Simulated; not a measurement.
# Ga4Pr2, PBE +U: a self-consistent calculation at fixed positions

Program: an electronic-structure code (development build), plane waves with its own PAW datasets. The cell matches entry 1539626 of the Crystallography Open Database, at 0.983 times its volume per atom.

## Input

Lengths are in Å, energies in eV and positions fractional. Keys for the starting density, mixing and convergence are left out.

```yaml
crystal:
  lattice:
    - [4.26793049, 0.0, 4.26892488]
    - [-2.13396525, 3.6961352, 0.0]
    - [4.26793049, 0.0, -4.26892488]
  atoms:
    - { symbol: Ga, position: [0.41665, 0.6667, 0.91665] }
    - { symbol: Ga, position: [0.91665, 0.6667, 0.41665] }
    - { symbol: Ga, position: [0.0833, 0.3333, 0.5833] }
    - { symbol: Ga, position: [0.5833, 0.3333, 0.0833] }
    - { symbol: Pr, position: [0.0, 0.0, 0.0], spin: 2.0 }
    - { symbol: Pr, position: [0.5, 0.0, 0.5], spin: 2.0 }
kpoints:
  mp_grid: { grid: [3, 5, 3], shift: [0.0, 0.5, 0.0] }
magnetization:
  spin_polarized: true
scf:
  occupations: { method: fermi_dirac }
hamiltonian:
  pseudopotentials: { kind: paw }
  xc: pbe
  hubbard:
    projectors: all-electron-ortho-atomic
    sites: [{ species: Pr, l: f, u: 3.01, j: 0.49 }]
basis:
  ecutwfc: 420
```

## Result

- Free energy: -29004.6923 eV per cell, -4834.1154 eV per atom (its zero depends on the PAW datasets)
- Energy extrapolated to zero smearing: -29004.6297 eV per cell
- Valence electrons: 78
- k-points at the start of the run: 23 (the crystal's symmetry wasn't imposed)
- Spin: collinear
- Total spin moment of the cell: about 4.4 μB

Electrons near each atom are the smooth valence density's integral over a sphere (radii in Å: Ga 1.40, Pr 1.40). The spheres may overlap, only waves up to 11 Å⁻¹ are summed, and the values aren't ionic charges. The spin moments are the program's own, from other spheres that don't overlap.

| Atom | Electrons | Spin moment, μB |
|---|---|---|
| Ga 1 | 12.25 | -0.01 |
| Ga 2 | 12.25 | -0.01 |
| Ga 3 | 12.25 | -0.01 |
| Ga 4 | 12.25 | -0.01 |
| Pr 5 | 10.35 | 2.08 |
| Pr 6 | 10.35 | 2.08 |

Long-wave Fourier components of the smooth valence density, as its integral over the cell times exp(-iG·r), in electrons:

| h k l | d, Å | Re | Im |
|---|---|---|---|
| 1 0 -1 | 4.269 | -26.1 | 0.00 |
| 1 -1 1 | 3.696 | -5.92 | -0.01 |
| 1 0 1 | 3.696 | -5.92 | -0.01 |
| 0 1 0 | 3.696 | -5.90 | 0.00 |
| 2 -1 0 | 2.794 | 27.4 | 0.01 |
| 0 1 -2 | 2.794 | 27.4 | -0.01 |
| 0 0 2 | 2.794 | 27.4 | 0.01 |
| 2 0 0 | 2.794 | 27.4 | 0.01 |
| 1 -1 -1 | 2.794 | 27.4 | 0.00 |
| 1 1 -1 | 2.794 | 27.4 | 0.00 |
| 2 0 -2 | 2.135 | 34.9 | 0.00 |
| 2 -1 2 | 2.134 | 34.8 | 0.02 |
| 1 -2 1 | 2.134 | 34.8 | 0.01 |
| 1 1 1 | 2.134 | 34.8 | 0.01 |

This state isn't known to be the ground state. An open f shell has many self-consistent states, and a run often ends in a higher one.
